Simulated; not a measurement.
# Mg17S17, BLYP: a self-consistent calculation at fixed positions

Program: an electronic-structure code (development build), plane waves with its own PAW datasets. The cell is a slab in vacuum. It was generated, and needn't be a real material.

## Input

Lengths are in Å, energies in eV and positions fractional. Keys for the starting density, mixing and convergence are left out.

```yaml
crystal:
  lattice:
    - [3.450784, 0.0, 0.0]
    - [1.735161, -2.990918, 0.0]
    - [0.0, 0.0, 60.578562]
  atoms:
    - { symbol: Mg, position: [0.080877, 0.074205, 0.009332] }
    - { symbol: Mg, position: [0.40996, 0.410135, 0.055128] }
    - { symbol: Mg, position: [0.687676, 0.795388, 0.103851] }
    - { symbol: Mg, position: [0.122, 0.089683, 0.150614] }
    - { symbol: Mg, position: [0.408835, 0.444158, 0.199291] }
    - { symbol: Mg, position: [0.714509, 0.784791, 0.242463] }
    - { symbol: Mg, position: [0.108379, 0.084401, 0.289236] }
    - { symbol: Mg, position: [0.396521, 0.407509, 0.337898] }
    - { symbol: Mg, position: [0.761015, 0.745132, 0.38512] }
    - { symbol: Mg, position: [0.044765, 0.127302, 0.43116] }
    - { symbol: Mg, position: [0.407657, 0.39128, 0.476304] }
    - { symbol: Mg, position: [0.735813, 0.778473, 0.524146] }
    - { symbol: Mg, position: [0.050487, 0.116539, 0.572327] }
    - { symbol: Mg, position: [0.420345, 0.449588, 0.615749] }
    - { symbol: Mg, position: [0.718429, 0.75163, 0.662513] }
    - { symbol: Mg, position: [0.048871, 0.102629, 0.710244] }
    - { symbol: Mg, position: [0.416339, 0.368877, 0.756763] }
    - { symbol: S, position: [0.756354, 0.680543, 0.03254] }
    - { symbol: S, position: [0.072828, 0.075006, 0.080583] }
    - { symbol: S, position: [0.512578, 0.389888, 0.124638] }
    - { symbol: S, position: [0.787623, 0.7081, 0.172522] }
    - { symbol: S, position: [0.06639, 0.0489, 0.22143] }
    - { symbol: S, position: [0.415769, 0.39218, 0.26247] }
    - { symbol: S, position: [0.730249, 0.790207, 0.315895] }
    - { symbol: S, position: [0.067857, 0.125652, 0.359287] }
    - { symbol: S, position: [0.386591, 0.474296, 0.408082] }
    - { symbol: S, position: [0.717519, 0.784088, 0.45089] }
    - { symbol: S, position: [0.045662, 0.104012, 0.498591] }
    - { symbol: S, position: [0.365839, 0.417602, 0.548511] }
    - { symbol: S, position: [0.664797, 0.806175, 0.592454] }
    - { symbol: S, position: [0.092425, 0.09931, 0.637797] }
    - { symbol: S, position: [0.386234, 0.464894, 0.681752] }
    - { symbol: S, position: [0.70061, 0.750655, 0.733059] }
    - { symbol: S, position: [0.023166, 0.127027, 0.778057] }
kpoints:
  mp_grid: { grid: [6, 6, 1], shift: [0.5, 0.0, 0.0] }
magnetization:
  spin_polarized: false
scf:
  occupations: { method: fermi_dirac }
  lower_state_search: "off"
hamiltonian:
  pseudopotentials: { kind: paw }
  xc: blyp
basis:
  ecutwfc: 420
```

## Result

- Free energy: -48203.9065 eV per cell, -1417.7620 eV per atom (its zero depends on the PAW datasets)
- Energy extrapolated to zero smearing: -48203.8409 eV per cell
- Valence electrons: 272
- k-points at the start of the run: 18
- Spin: not polarised

Electrons near each atom are the smooth valence density's integral over a sphere (radii in Å: Mg 1.40, S 1.32). The spheres may overlap, only waves up to 11 Å⁻¹ are summed, and the values aren't ionic charges.

| Atom | Electrons |
|---|---|
| Mg 1 | 9.05 |
| Mg 2 | 9.35 |
| Mg 3 | 9.69 |
| Mg 4 | 9.38 |
| Mg 5 | 9.36 |
| Mg 6 | 9.81 |
| Mg 7 | 9.09 |
| Mg 8 | 9.62 |
| Mg 9 | 9.32 |
| Mg 10 | 9.63 |
| Mg 11 | 9.38 |
| Mg 12 | 9.24 |
| Mg 13 | 9.61 |
| Mg 14 | 9.52 |
| Mg 15 | 9.62 |
| Mg 16 | 9.21 |
| Mg 17 | 9.57 |
| S 18 | 5.71 |
| S 19 | 5.68 |
| S 20 | 5.75 |
| S 21 | 5.68 |
| S 22 | 5.81 |
| S 23 | 5.73 |
| S 24 | 5.67 |
| S 25 | 5.72 |
| S 26 | 5.74 |
| S 27 | 5.76 |
| S 28 | 5.69 |
| S 29 | 5.69 |
| S 30 | 5.80 |
| S 31 | 5.72 |
| S 32 | 5.71 |
| S 33 | 5.69 |
| S 34 | 5.29 |

Long-wave Fourier components of the smooth valence density, as its integral over the cell times exp(-iG·r), in electrons:

| h k l | d, Å | Re | Im |
|---|---|---|---|
| 0 0 1 | 60.579 | -51.8 | -41.2 |
| 0 0 2 | 30.289 | -10.5 | -51.6 |
| 0 0 3 | 20.193 | 15.3 | -28.9 |
| 0 0 4 | 15.145 | 12.1 | -4.65 |
| 0 0 5 | 12.116 | 1.94 | -2.74 |
| 0 0 6 | 10.096 | -10.7 | -8.98 |
| 0 0 7 | 8.654 | 0.37 | -15.4 |
| 0 0 8 | 7.572 | 10.4 | -5.24 |
| 0 0 9 | 6.731 | 10.1 | -2.82 |
| 0 0 10 | 6.058 | -4.99 | -4.14 |
| 0 0 11 | 5.507 | -5.45 | -7.21 |
| 0 0 12 | 5.048 | 7.99 | -8.47 |
| 0 0 13 | 4.660 | 4.07 | -1.92 |
| 0 0 14 | 4.327 | 0.81 | -1.09 |

This state isn't known to be the ground state.
